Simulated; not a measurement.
# Tb2Ni2Nd, a composed functional +U: a self-consistent calculation at fixed positions

Program: an electronic-structure code (development build), plane waves with its own PAW datasets. The cell is a known structure type with other elements put in, at an estimated volume. It was generated, and needn't be a real material.

## Input

Lengths are in Å, energies in eV and positions fractional. Keys for the starting density, mixing and convergence are left out.

```yaml
crystal:
  lattice:
    - [0.0, 4.381004, 0.0]
    - [4.381004, 0.0, 0.0]
    - [2.190502, 2.190502, -5.91989]
  atoms:
    - { symbol: Tb, position: [0.375, 0.375, 0.25] }
    - { symbol: Tb, position: [0.625, 0.625, 0.75] }
    - { symbol: Ni, position: [0.75, 0.25, 0.5] }
    - { symbol: Ni, position: [0.25, 0.75, 0.5] }
    - { symbol: Nd, position: [0.0, 0.0, 0.0] }
kpoints:
  mp_grid: { grid: [5, 5, 3], shift: [0.0, 0.0, 0.0] }
magnetization:
  spin_polarized: false
scf:
  occupations: { method: cold, width: 0.0584 }
hamiltonian:
  pseudopotentials: { kind: paw }
  xc: { exchange: { rpbe: 0.25, slater: 0.75 }, correlation: lyp }
  hubbard:
    projectors: all-electron-ortho-atomic
    sites:
      - { species: Nd, l: f, u_eff: 6.65 }
      - { species: Ni, l: d, u_eff: 5.85 }
      - { species: Tb, l: f, u_eff: 4.51 }
basis:
  ecutwfc: 420
```

## Result

- Free energy: -38096.5902 eV per cell, -7619.3180 eV per atom (its zero depends on the PAW datasets)
- Energy extrapolated to zero smearing: -38096.5884 eV per cell
- Valence electrons: 88
- k-points at the start of the run: 38 (the crystal's symmetry wasn't imposed)
- Spin: not polarised

Electrons near each atom are the smooth valence density's integral over a sphere (radii in Å: Tb 1.40, Ni 1.38, Nd 1.40). The spheres may overlap, only waves up to 11 Å⁻¹ are summed, and the values aren't ionic charges.

| Atom | Electrons |
|---|---|
| Tb 1 | 17.02 |
| Tb 2 | 17.02 |
| Ni 3 | 17.70 |
| Ni 4 | 17.70 |
| Nd 5 | 11.63 |

Eigenvalues of the Hubbard occupation matrices (for one spin):

- Tb 1 4f: 0.01 0.02 0.16 1.00 1.00 1.00 1.00
- Tb 2 4f: 0.01 0.02 0.16 1.00 1.00 1.00 1.00
- Ni 3 3d: 0.87 0.89 0.92 0.92 0.93
- Ni 4 3d: 0.87 0.89 0.92 0.92 0.93
- Nd 5 4f: 0.00 0.00 0.00 0.00 0.00 0.89 0.96

Long-wave Fourier components of the smooth valence density, as its integral over the cell times exp(-iG·r), in electrons:

| h k l | d, Å | Re | Im |
|---|---|---|---|
| 0 0 1 | 5.920 | -22.3 | 0.00 |
| 0 1 0 | 4.109 | -11.0 | 0.00 |
| 0 1 1 | 4.109 | -11.0 | 0.00 |
| 1 0 0 | 4.109 | -10.9 | 0.00 |
| 1 0 1 | 4.109 | -10.9 | 0.00 |
| 1 1 1 | 3.098 | 2.63 | 0.00 |
| 1 -1 0 | 3.098 | 2.69 | 0.00 |
| 0 0 2 | 2.960 | 11.1 | 0.00 |
| 0 1 2 | 2.932 | 22.4 | 0.00 |
| 0 1 -1 | 2.932 | 22.4 | 0.00 |
| 1 0 2 | 2.932 | 22.4 | 0.00 |
| 1 0 -1 | 2.932 | 22.4 | 0.00 |
| 1 1 0 | 2.745 | 32.0 | 0.00 |
| 1 1 2 | 2.745 | 32.0 | 0.00 |

This state isn't known to be the ground state.
